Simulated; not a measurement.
# Cd4, r2SCAN: a self-consistent calculation at fixed positions

Program: an electronic-structure code (development build), plane waves with its own PAW datasets. The cell is disordered. It was generated, and needn't be a real material.

## Input

Lengths are in Å, energies in eV and positions fractional. Keys for the starting density, mixing and convergence are left out.

```yaml
crystal:
  lattice:
    - [4.466111, 0.422578, -0.606189]
    - [-1.010282, 5.067189, 0.783431]
    - [0.739187, -0.077366, 3.964414]
  atoms:
    - { symbol: Cd, position: [0.979651, 0.857453, 0.254095] }
    - { symbol: Cd, position: [0.129589, 0.370606, 0.574247] }
    - { symbol: Cd, position: [0.476269, 0.939432, 0.691732] }
    - { symbol: Cd, position: [0.624387, 0.40341, 0.036578] }
kpoints:
  mp_grid: { grid: [4, 4, 5], shift: [0.5, 0.5, 0.5] }
magnetization:
  spin_polarized: false
scf:
  occupations: { method: fermi_dirac }
  lower_state_search: "off"
hamiltonian:
  pseudopotentials: { kind: paw }
  xc: r2scan
basis:
  ecutwfc: 500
```

## Result

- Free energy: -33072.3204 eV per cell, -8268.0801 eV per atom (its zero depends on the PAW datasets)
- Energy extrapolated to zero smearing: -33072.2961 eV per cell
- Valence electrons: 80
- k-points at the start of the run: 40
- Spin: not polarised

Electrons near each atom are the smooth valence density's integral over a sphere (radii in Å: Cd 1.40). The spheres may overlap, only waves up to 11 Å⁻¹ are summed, and the values aren't ionic charges.

| Atom | Electrons |
|---|---|
| Cd 1 | 18.72 |
| Cd 2 | 18.74 |
| Cd 3 | 18.73 |
| Cd 4 | 18.73 |

Long-wave Fourier components of the smooth valence density, as its integral over the cell times exp(-iG·r), in electrons:

| h k l | d, Å | Re | Im |
|---|---|---|---|
| 0 1 0 | 5.162 | 0.76 | -2.48 |
| 1 0 0 | 4.486 | -0.34 | -0.72 |
| 0 0 1 | 4.009 | -4.79 | 2.47 |
| 1 -1 0 | 3.618 | -0.24 | -6.77 |
| 0 1 1 | 3.331 | 1.38 | 0.86 |
| 1 1 0 | 3.194 | -5.03 | 2.47 |
| 1 0 1 | 3.081 | -3.05 | -0.81 |
| 0 1 -1 | 3.023 | -15.8 | -2.45 |
| 1 0 -1 | 2.905 | -22.8 | 37.2 |
| 1 -1 -1 | 2.716 | 25.4 | -3.37 |
| 1 -1 1 | 2.657 | -13.8 | -43.7 |
| 1 1 1 | 2.635 | 41.9 | -24.5 |
| 0 2 0 | 2.581 | 9.58 | 43.2 |
| 1 1 -1 | 2.380 | 9.61 | 22.1 |

This state isn't known to be the ground state.
